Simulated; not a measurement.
# FeF4, r2SCAN with spin-orbit coupling: a self-consistent calculation at fixed positions

Program: an electronic-structure code (development build), plane waves with its own PAW datasets. The cell is a known structure type with other elements put in, at an estimated volume. It was generated, and needn't be a real material.

## Input

Lengths are in Å, energies in eV and positions fractional. Keys for the starting density, mixing and convergence are left out.

```yaml
crystal:
  lattice:
    - [0.0, 3.963708, 0.0]
    - [3.963708, 0.0, 0.0]
    - [1.981854, 1.981854, -3.944266]
  atoms:
    - { symbol: Fe, position: [0.0, 0.0, 0.0], spin: 4, spin_axis: [0.0, 1.0, 0.0] }
    - { symbol: F, position: [0.5, 0.0, 0.0] }
    - { symbol: F, position: [0.0, 0.5, 0.0] }
    - { symbol: F, position: [0.2277, 0.2277, 0.5446] }
    - { symbol: F, position: [0.7723, 0.7723, 0.4554] }
kpoints:
  mp_grid: { grid: [5, 5, 5], shift: [0.0, 0.0, 0.5] }
magnetization:
  noncollinear: true
  spin_orbit: true
scf:
  occupations: { method: fermi_dirac }
hamiltonian:
  pseudopotentials: { kind: paw_fr }
  xc: r2scan
basis:
  ecutwfc: 500
```

## Result

- Free energy: -7722.3745 eV per cell, -1544.4749 eV per atom (its zero depends on the PAW datasets)
- Energy extrapolated to zero smearing: -7722.3637 eV per cell
- Valence electrons: 44
- k-points at the start of the run: 27
- Spin: spinor wavefunctions
- Total spin moment of the cell: about (0.0, 4.0, 0.0) μB

Electrons near each atom are the smooth valence density's integral over a sphere (radii in Å: Fe 1.40, F 0.96). The spheres may overlap, only waves up to 11 Å⁻¹ are summed, and the values aren't ionic charges. The spin moments are the program's own, under a smooth weight round each atom that overlaps its neighbours', so an atom can show some of a neighbour's spin and they needn't add up to the total.

| Atom | Electrons | Spin moment (x, y, z), μB |
|---|---|---|
| Fe 1 | 16.16 | 0.00, 3.44, 0.00 |
| F 2 | 6.69 | 0.00, 0.37, 0.00 |
| F 3 | 6.69 | 0.00, 0.37, 0.00 |
| F 4 | 6.63 | 0.00, 0.34, 0.00 |
| F 5 | 6.63 | 0.00, 0.34, 0.00 |

Long-wave Fourier components of the smooth valence density, as its integral over the cell times exp(-iG·r), in electrons:

| h k l | d, Å | Re | Im |
|---|---|---|---|
| 0 0 1 | 3.944 | 12.8 | 0.00 |
| 0 1 0 | 3.542 | 13.5 | 0.00 |
| 0 1 1 | 3.542 | 13.5 | 0.00 |
| 1 0 0 | 3.542 | 13.5 | 0.00 |
| 1 0 1 | 3.542 | 13.5 | 0.00 |
| 1 1 1 | 2.803 | 10.5 | 0.00 |
| 1 -1 0 | 2.803 | 10.5 | 0.00 |
| 1 1 0 | 2.285 | -8.40 | 0.00 |
| 1 1 2 | 2.285 | -8.40 | 0.00 |
| 1 -1 1 | 2.285 | -8.40 | 0.00 |
| 1 -1 -1 | 2.285 | -8.40 | 0.00 |
| 0 1 2 | 2.191 | 5.31 | 0.00 |
| 0 1 -1 | 2.191 | 5.31 | 0.00 |
| 1 0 2 | 2.191 | 5.31 | 0.00 |

This state isn't known to be the ground state.
